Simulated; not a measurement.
# I2C6N2H4, r2SCAN: a self-consistent calculation at fixed positions

Program: an electronic-structure code (development build), plane waves with its own PAW datasets. The cell is strained, with displaced atoms. It was generated, and needn't be a real material.

## Input

Lengths are in Å, energies in eV and positions fractional. Keys for the starting density, mixing and convergence are left out.

```yaml
crystal:
  lattice:
    - [4.165564, 0.032903, -0.046963]
    - [-0.367829, 7.182934, -0.043983]
    - [-1.391083, -3.1406, 6.845779]
  atoms:
    - { symbol: I, position: [0.844492, 0.291865, 0.68423] }
    - { symbol: I, position: [0.18982, 0.705215, 0.336995] }
    - { symbol: C, position: [0.951623, 0.436582, 0.533244] }
    - { symbol: C, position: [0.023638, 0.556524, 0.446058] }
    - { symbol: "N", position: [0.627768, 0.092437, 0.897671] }
    - { symbol: "N", position: [0.40099, 0.922862, 0.123956] }
    - { symbol: C, position: [0.611767, 0.892204, 0.848698] }
    - { symbol: C, position: [0.397594, 0.112219, 0.165487] }
    - { symbol: H, position: [0.687806, 0.768356, 0.727999] }
    - { symbol: H, position: [0.320439, 0.216747, 0.26975] }
    - { symbol: C, position: [0.510035, 0.809044, 0.964511] }
    - { symbol: C, position: [0.509828, 0.189605, 0.027947] }
    - { symbol: H, position: [0.503069, 0.658213, 0.910278] }
    - { symbol: H, position: [0.528163, 0.345861, 0.072982] }
kpoints:
  mp_grid: { grid: [5, 3, 3], shift: [0.0, 0.5, 0.5] }
magnetization:
  spin_polarized: false
scf:
  occupations: { method: fermi_dirac, width: 0.0511 }
  lower_state_search: "off"
hamiltonian:
  pseudopotentials: { kind: paw }
  xc: r2scan
basis:
  ecutwfc: 500
```

## Result

- Free energy: -17391.8811 eV per cell, -1242.2772 eV per atom (its zero depends on the PAW datasets)
- Energy extrapolated to zero smearing: -17391.8811 eV per cell
- Valence electrons: 72
- k-points at the start of the run: 23
- Spin: not polarised

Electrons near each atom are the smooth valence density's integral over a sphere (radii in Å: I 1.40, C 1.06, N 1.02, H 0.66). The spheres may overlap, only waves up to 11 Å⁻¹ are summed, and the values aren't ionic charges.

| Atom | Electrons |
|---|---|
| I 1 | 15.22 |
| I 2 | 15.44 |
| C 3 | 4.15 |
| C 4 | 4.35 |
| N 5 | 5.84 |
| N 6 | 5.61 |
| C 7 | 4.92 |
| C 8 | 4.99 |
| H 9 | 0.85 |
| H 10 | 1.04 |
| C 11 | 5.00 |
| C 12 | 5.27 |
| H 13 | 1.02 |
| H 14 | 0.97 |

Long-wave Fourier components of the smooth valence density, as the integral over the cell of the density times exp(-iG·r), in electrons:

| h k l | d, Å | Re | Im |
|---|---|---|---|
| 0 0 1 | 6.809 | -1.70 | 0.08 |
| 0 1 0 | 6.513 | 0.53 | -0.60 |
| 0 1 -1 | 6.191 | -1.04 | -1.57 |
| 1 0 0 | 4.048 | -1.28 | 0.40 |
| 0 1 1 | 3.946 | 34.8 | -1.82 |
| 1 0 -1 | 3.901 | 2.72 | 0.07 |
| 0 1 -2 | 3.733 | 21.1 | 3.15 |
| 1 -1 0 | 3.670 | -36.8 | 2.66 |
| 0 2 -1 | 3.586 | 16.4 | 2.13 |
| 1 1 -1 | 3.523 | -21.0 | 0.82 |
| 0 0 2 | 3.404 | -5.16 | 2.63 |
| 1 -1 1 | 3.268 | -4.30 | 0.62 |
| 0 2 0 | 3.256 | -16.0 | -0.65 |
| 1 1 0 | 3.245 | 1.91 | -1.34 |

This state isn't known to be the ground state.
